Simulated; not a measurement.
# Na6Mo2O6N2, PBE: a self-consistent calculation at fixed positions

Program: an electronic-structure code (development build), plane waves with its own PAW datasets. The cell matches entry 1533541 of the Crystallography Open Database, at 1.026 times its volume per atom.

## Input

Lengths are in Å, energies in eV and positions fractional. Keys for the starting density, mixing and convergence are left out.

```yaml
crystal:
  lattice:
    - [7.309542, 0.0, 0.0]
    - [0.0, 6.304345, 0.0]
    - [0.0, 0.0, 5.68781]
  atoms:
    - { symbol: Na, position: [0.244, 0.3277, 0.984] }
    - { symbol: Na, position: [0.256, 0.6723, 0.484] }
    - { symbol: Na, position: [0.756, 0.3277, 0.984] }
    - { symbol: Na, position: [0.744, 0.6723, 0.484] }
    - { symbol: Mo, position: [0.0, 0.8257, 0.0] }
    - { symbol: Mo, position: [0.5, 0.1743, 0.5] }
    - { symbol: O, position: [0.2056, 0.6902, 0.8975] }
    - { symbol: O, position: [0.2944, 0.3098, 0.3975] }
    - { symbol: O, position: [0.7944, 0.6902, 0.8975] }
    - { symbol: O, position: [0.7056, 0.3098, 0.3975] }
    - { symbol: Na, position: [0.5, 0.8386, 0.981] }
    - { symbol: Na, position: [0.0, 0.1614, 0.481] }
    - { symbol: "N", position: [0.5, 0.173, 0.8194] }
    - { symbol: "N", position: [0.0, 0.827, 0.3194] }
    - { symbol: O, position: [0.0, 0.101, 0.8975] }
    - { symbol: O, position: [0.5, 0.899, 0.3975] }
kpoints:
  mp_grid: { grid: [3, 3, 3], shift: [0.0, 0.0, 0.5] }
magnetization:
  spin_polarized: false
scf:
  occupations: { method: fermi_dirac }
  lower_state_search: "off"
hamiltonian:
  pseudopotentials: { kind: paw }
  xc: pbe
basis:
  ecutwfc: 420
```

## Result

- Free energy: -23013.4202 eV per cell, -1438.3388 eV per atom (its zero depends on the PAW datasets)
- Energy extrapolated to zero smearing: -23013.4202 eV per cell
- Valence electrons: 128
- k-points at the start of the run: 8
- Spin: not polarised

Electrons near each atom are the smooth valence density's integral over a sphere (radii in Å: Na 1.40, Mo 1.40, O 0.95, N 1.02). The spheres may overlap, only waves up to 11 Å⁻¹ are summed, and the values aren't ionic charges.

| Atom | Electrons |
|---|---|
| Na 1 | 8.40 |
| Na 2 | 8.40 |
| Na 3 | 8.40 |
| Na 4 | 8.40 |
| Mo 5 | 13.97 |
| Mo 6 | 13.97 |
| O 7 | 5.71 |
| O 8 | 5.71 |
| O 9 | 5.71 |
| O 10 | 5.71 |
| Na 11 | 8.37 |
| Na 12 | 8.37 |
| N 13 | 4.89 |
| N 14 | 4.89 |
| O 15 | 5.71 |
| O 16 | 5.71 |

Long-wave Fourier components of the smooth valence density, as its integral over the cell times exp(-iG·r), in electrons:

| h k l | d, Å | Re | Im |
|---|---|---|---|
| 0 1 0 | 6.304 | 9.48 | 0.00 |
| 1 1 0 | 4.774 | 0.00 | 11.8 |
| 1 -1 0 | 4.774 | 0.00 | -11.8 |
| 1 0 1 | 4.489 | 16.1 | 0.29 |
| 1 0 -1 | 4.489 | 16.1 | -0.29 |
| 0 1 1 | 4.223 | 0.08 | 11.3 |
| 0 1 -1 | 4.223 | -0.08 | 11.3 |
| 1 1 1 | 3.657 | 3.41 | -0.74 |
| 1 1 -1 | 3.657 | 3.41 | 0.74 |
| 1 -1 1 | 3.657 | 3.41 | -0.74 |
| 1 -1 -1 | 3.657 | 3.41 | 0.74 |
| 2 0 0 | 3.655 | 4.49 | 0.00 |
| 2 1 0 | 3.162 | 44.2 | 0.00 |
| 2 -1 0 | 3.162 | 44.2 | 0.00 |

This state isn't known to be the ground state.
